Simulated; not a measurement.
# Ni2Cr2O8, PBE +U: a self-consistent calculation at fixed positions

Program: an electronic-structure code (development build), plane waves with its own PAW datasets. The cell matches entry 1008105 of the Crystallography Open Database, at 1.001 times its volume per atom.

## Input

Lengths are in Å, energies in eV and positions fractional. Keys for the starting density, mixing and convergence are left out.

```yaml
crystal:
  lattice:
    - [2.74253917, 4.11080817, 0.0]
    - [2.74253917, -4.11080817, 0.0]
    - [0.0, 0.0, -6.12820478]
  atoms:
    - { symbol: Ni, position: [0.0, 0.0, 0.0] }
    - { symbol: Ni, position: [0.0, 0.0, 0.5] }
    - { symbol: Cr, position: [0.35, 0.65, 0.75] }
    - { symbol: Cr, position: [0.65, 0.35, 0.25] }
    - { symbol: O, position: [0.239, 0.761, 0.964] }
    - { symbol: O, position: [0.761, 0.239, 0.464] }
    - { symbol: O, position: [0.761, 0.239, 0.036] }
    - { symbol: O, position: [0.239, 0.761, 0.536] }
    - { symbol: O, position: [0.737, 0.799, 0.75] }
    - { symbol: O, position: [0.263, 0.201, 0.25] }
    - { symbol: O, position: [0.799, 0.737, 0.25] }
    - { symbol: O, position: [0.201, 0.263, 0.75] }
kpoints:
  mp_grid: { grid: [4, 4, 3], shift: [0.5, 0.5, 0.0] }
magnetization:
  spin_polarized: true
scf:
  occupations: { method: fermi_dirac }
hamiltonian:
  pseudopotentials: { kind: paw }
  xc: pbe
  hubbard:
    projectors: all-electron-ortho-atomic
    sites:
      - { species: Cr, l: d, u_eff: 2.7 }
      - { species: Ni, l: d, u_eff: 4.04 }
basis:
  ecutwfc: 420
```

## Result

- Free energy: -22962.9793 eV per cell, -1913.5816 eV per atom (its zero depends on the PAW datasets)
- Energy extrapolated to zero smearing: -22962.9791 eV per cell
- Valence electrons: 112
- k-points at the start of the run: 24 (the crystal's symmetry wasn't imposed)
- Spin: collinear
- Total spin moment of the cell: about 0.0 μB

Electrons near each atom are the smooth valence density's integral over a sphere (radii in Å: Ni 1.38, Cr 1.40, O 0.95). The spheres may overlap, only waves up to 11 Å⁻¹ are summed, and the values aren't ionic charges. The spin moments are the program's own, from other spheres that don't overlap.

| Atom | Electrons | Spin moment, μB |
|---|---|---|
| Ni 1 | 17.92 | -1.58 |
| Ni 2 | 17.92 | 1.58 |
| Cr 3 | 16.42 | 0.00 |
| Cr 4 | 16.42 | 0.00 |
| O 5 | 5.74 | -0.02 |
| O 6 | 5.74 | 0.02 |
| O 7 | 5.74 | -0.02 |
| O 8 | 5.74 | 0.02 |
| O 9 | 5.70 | 0.00 |
| O 10 | 5.70 | 0.00 |
| O 11 | 5.70 | 0.00 |
| O 12 | 5.70 | 0.00 |

Long-wave Fourier components of the smooth valence density, as its integral over the cell times exp(-iG·r), in electrons:

| h k l | d, Å | Re | Im |
|---|---|---|---|
| 0 1 0 | 4.563 | 21.6 | 0.00 |
| 1 0 0 | 4.563 | 21.6 | 0.00 |
| 1 -1 0 | 4.111 | 22.2 | 0.00 |
| 0 1 1 | 3.660 | -20.5 | 0.00 |
| 0 1 -1 | 3.660 | 20.5 | 0.00 |
| 1 0 1 | 3.660 | 20.5 | 0.00 |
| 1 0 -1 | 3.660 | -20.5 | 0.00 |
| 1 -1 1 | 3.414 | -25.4 | 0.00 |
| 1 -1 -1 | 3.414 | 25.4 | 0.00 |
| 0 0 2 | 3.064 | 6.48 | 0.00 |
| 1 1 0 | 2.743 | 43.1 | 0.00 |
| 0 1 2 | 2.544 | 33.6 | 0.00 |
| 0 1 -2 | 2.544 | 33.6 | 0.00 |
| 1 0 2 | 2.544 | 33.6 | 0.00 |

This state isn't known to be the ground state.
